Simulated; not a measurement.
# Ga2Y2P4K4, PBE: a self-consistent calculation at fixed positions

Program: an electronic-structure code (development build), plane waves with its own PAW datasets. The cell is a known structure type with other elements put in, then strained and with its atoms displaced. It was generated, and needn't be a real material.

## Input

Lengths are in Å, energies in eV and positions fractional. Keys for the starting density, mixing and convergence are left out.

```yaml
crystal:
  lattice:
    - [-0.031203, -0.005427, 6.620214]
    - [6.768038, 0.002267, -0.032236]
    - [3.402103, 7.34211, -3.332367]
  atoms:
    - { symbol: Ga, position: [0.75329, 0.495035, 0.011147] }
    - { symbol: Ga, position: [0.243633, 0.493205, 0.998834] }
    - { symbol: "Y", position: [0.256497, 0.00329, 0.011031] }
    - { symbol: "Y", position: [0.746835, 0.996651, 0.007869] }
    - { symbol: P, position: [0.587459, 0.608631, 0.177082] }
    - { symbol: P, position: [0.398499, 0.387481, 0.810545] }
    - { symbol: P, position: [0.903666, 0.791093, 0.813489] }
    - { symbol: P, position: [0.107547, 0.213201, 0.188538] }
    - { symbol: K, position: [0.809693, 0.421937, 0.639976] }
    - { symbol: K, position: [0.176043, 0.589421, 0.345706] }
    - { symbol: K, position: [0.680222, 0.058551, 0.353266] }
    - { symbol: K, position: [0.33162, 0.935562, 0.648054] }
kpoints:
  mp_grid: { grid: [3, 3, 3], shift: [0.5, 0.5, 0.0] }
magnetization:
  spin_polarized: false
scf:
  occupations: { method: fermi_dirac }
  lower_state_search: "off"
hamiltonian:
  pseudopotentials: { kind: paw }
  xc: pbe
basis:
  ecutwfc: 420
```

## Result

- Free energy: -24442.0813 eV per cell, -2036.8401 eV per atom (its zero depends on the PAW datasets)
- Energy extrapolated to zero smearing: -24441.9986 eV per cell
- Valence electrons: 104
- k-points at the start of the run: 14
- Spin: not polarised

Electrons near each atom are the smooth valence density's integral over a sphere (radii in Å: Ga 1.40, Y 1.40, P 1.39, K 1.40). The spheres may overlap, only waves up to 11 Å⁻¹ are summed, and the values aren't ionic charges.

| Atom | Electrons |
|---|---|
| Ga 1 | 12.03 |
| Ga 2 | 12.08 |
| Y 3 | 8.95 |
| Y 4 | 8.94 |
| P 5 | 4.48 |
| P 6 | 4.41 |
| P 7 | 4.40 |
| P 8 | 4.48 |
| K 9 | 7.85 |
| K 10 | 7.86 |
| K 11 | 7.87 |
| K 12 | 7.85 |

Long-wave Fourier components of the smooth valence density, as its integral over the cell times exp(-iG·r), in electrons:

| h k l | d, Å | Re | Im |
|---|---|---|---|
| 0 0 1 | 7.338 | 30.8 | -2.13 |
| 0 1 1 | 6.147 | -8.99 | -1.01 |
| 0 1 0 | 6.144 | -8.93 | -0.24 |
| 1 0 -1 | 6.038 | 0.24 | -0.05 |
| 1 0 0 | 6.031 | -0.80 | 0.02 |
| 1 -1 -1 | 4.755 | -0.08 | 0.07 |
| 1 1 0 | 4.710 | -2.13 | 0.23 |
| 1 -1 -2 | 3.994 | 11.0 | -0.30 |
| 1 -1 0 | 3.987 | -9.59 | -0.20 |
| 0 1 2 | 3.966 | -7.73 | -0.61 |
| 1 1 -1 | 3.965 | -10.3 | 0.40 |
| 0 1 -1 | 3.963 | -7.82 | -0.68 |
| 1 1 1 | 3.963 | 6.79 | 0.19 |
| 1 0 -2 | 3.938 | -1.25 | 0.10 |

This state isn't known to be the ground state.
